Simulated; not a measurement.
# Nd2Mg4, PBE: a self-consistent calculation at fixed positions

Program: an electronic-structure code (development build), plane waves with its own PAW datasets. The cell is disordered. It was generated, and needn't be a real material.

## Input

Lengths are in Å, energies in eV and positions fractional. Keys for the starting density, mixing and convergence are left out.

```yaml
crystal:
  lattice:
    - [5.455015, -0.729173, 0.211469]
    - [-0.05737, 5.593606, -1.0651]
    - [-0.668988, -0.243429, 5.705416]
  atoms:
    - { symbol: Nd, position: [0.711311, 0.888712, 0.887974] }
    - { symbol: Nd, position: [0.424992, 0.283229, 0.602943] }
    - { symbol: Mg, position: [0.170157, 0.756776, 0.62712] }
    - { symbol: Mg, position: [0.909907, 0.321938, 0.336979] }
    - { symbol: Mg, position: [0.422747, 0.613781, 0.227851] }
    - { symbol: Mg, position: [0.968765, 0.422893, 0.883823] }
kpoints:
  mp_grid: { grid: [4, 4, 3], shift: [0.5, 0.5, 0.0] }
magnetization:
  spin_polarized: false
scf:
  occupations: { method: fermi_dirac }
  lower_state_search: "off"
hamiltonian:
  pseudopotentials: { kind: paw }
  xc: pbe
basis:
  ecutwfc: 420
```

## Result

- Free energy: -22351.4803 eV per cell, -3725.2467 eV per atom (its zero depends on the PAW datasets)
- Energy extrapolated to zero smearing: -22350.7869 eV per cell
- Valence electrons: 68
- k-points at the start of the run: 24
- Spin: not polarised

Electrons near each atom are the smooth valence density's integral over a sphere (radii in Å: Nd 1.40, Mg 1.40). The spheres may overlap, only waves up to 11 Å⁻¹ are summed, and the values aren't ionic charges.

| Atom | Electrons |
|---|---|
| Nd 1 | 11.58 |
| Nd 2 | 11.59 |
| Mg 3 | 9.06 |
| Mg 4 | 8.98 |
| Mg 5 | 8.89 |
| Mg 6 | 9.04 |

Long-wave Fourier components of the smooth valence density, as its integral over the cell times exp(-iG·r), in electrons:

| h k l | d, Å | Re | Im |
|---|---|---|---|
| 0 0 1 | 5.568 | -3.33 | 9.56 |
| 0 1 0 | 5.468 | -11.8 | -1.09 |
| 1 0 0 | 5.415 | 0.30 | 0.16 |
| 0 1 -1 | 4.474 | 5.17 | -0.11 |
| 1 -1 0 | 4.219 | -8.93 | 11.1 |
| 1 0 -1 | 4.112 | 2.56 | 10.1 |
| 1 0 1 | 3.687 | 3.93 | 15.4 |
| 1 1 0 | 3.560 | 0.88 | 1.42 |
| 1 -1 1 | 3.538 | 12.5 | 11.8 |
| 0 1 1 | 3.504 | -1.14 | 13.1 |
| 1 1 -1 | 3.367 | 2.90 | 7.32 |
| 1 -1 -1 | 3.211 | -8.97 | 14.0 |
| 0 0 2 | 2.784 | -6.47 | 4.27 |
| 0 1 -2 | 2.763 | -1.23 | -1.07 |

This state isn't known to be the ground state.
